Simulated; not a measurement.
# Sm2O6, PBE: a self-consistent calculation at fixed positions

Program: an electronic-structure code (development build), plane waves with its own PAW datasets. The cell is a known structure type with other elements put in, at an estimated volume. It was generated, and needn't be a real material.

## Input

Lengths are in Å, energies in eV and positions fractional. Keys for the starting density, mixing and convergence are left out.

```yaml
crystal:
  lattice:
    - [4.12029207, 7.135878, 0.0]
    - [2.06014603, -3.567939, 0.0]
    - [0.0, 0.0, -4.33353758]
  atoms:
    - { symbol: Sm, position: [0.0, 0.0, 0.0], spin: 5.0 }
    - { symbol: Sm, position: [0.5, 0.0, 0.0], spin: 5.0 }
    - { symbol: O, position: [0.0, 0.0, 0.5], spin: 0.0 }
    - { symbol: O, position: [0.5, 0.0, 0.5], spin: 0.0 }
    - { symbol: O, position: [0.2, 0.8, 0.0], spin: 0.0 }
    - { symbol: O, position: [0.7, 0.8, 0.0], spin: 0.0 }
    - { symbol: O, position: [0.4, 0.4, 0.0], spin: 0.0 }
    - { symbol: O, position: [0.9, 0.4, 0.0], spin: 0.0 }
kpoints:
  mp_grid: { grid: [3, 5, 4], shift: [0.0, 0.0, 0.5] }
magnetization:
  spin_polarized: true
scf:
  occupations: { method: cold, width: 0.013 }
hamiltonian:
  pseudopotentials: { kind: paw }
  xc: pbe
basis:
  ecutwfc: 420
```

## Result

- Free energy: -19888.3913 eV per cell, -2486.0489 eV per atom (its zero depends on the PAW datasets)
- Energy extrapolated to zero smearing: -19888.3913 eV per cell
- Valence electrons: 68
- k-points at the start of the run: 30 (the crystal's symmetry wasn't imposed)
- Spin: collinear
- Total spin moment of the cell: about 6.0 μB

Electrons near each atom are the smooth valence density's integral over a sphere (radii in Å: Sm 1.40, O 0.95). The spheres may overlap, only waves up to 11 Å⁻¹ are summed, and the values aren't ionic charges. The spin moments are the program's own, from other spheres that don't overlap.

| Atom | Electrons | Spin moment, μB |
|---|---|---|
| Sm 1 | 14.05 | 4.48 |
| Sm 2 | 14.05 | 4.44 |
| O 3 | 5.48 | -0.74 |
| O 4 | 5.48 | -0.74 |
| O 5 | 5.48 | -0.56 |
| O 6 | 5.48 | -0.29 |
| O 7 | 5.48 | -0.27 |
| O 8 | 5.48 | -0.57 |

Long-wave Fourier components of the smooth valence density, as its integral over the cell times exp(-iG·r), in electrons:

| h k l | d, Å | Re | Im |
|---|---|---|---|
| 0 0 1 | 4.333 | 32.9 | 0.00 |
| 2 0 0 | 3.568 | 24.9 | 3.61 |
| 0 1 0 | 3.568 | 24.9 | 3.61 |
| 2 -1 0 | 3.568 | 13.9 | 0.00 |
| 2 0 1 | 2.755 | 3.39 | 3.06 |
| 2 0 -1 | 2.755 | 3.39 | 3.06 |
| 0 1 1 | 2.755 | 3.39 | 3.06 |
| 0 1 -1 | 2.755 | 3.39 | 3.06 |
| 2 -1 1 | 2.755 | -5.86 | 0.00 |
| 2 -1 -1 | 2.755 | -5.86 | 0.00 |
| 3 0 0 | 2.379 | 0.01 | -0.02 |
| 0 0 2 | 2.167 | 31.2 | 0.00 |
| 2 1 0 | 2.060 | 20.6 | -12.2 |
| 4 -1 0 | 2.060 | 24.8 | -5.89 |

This state isn't known to be the ground state. An open f shell has many self-consistent states, and a run often ends in a higher one.
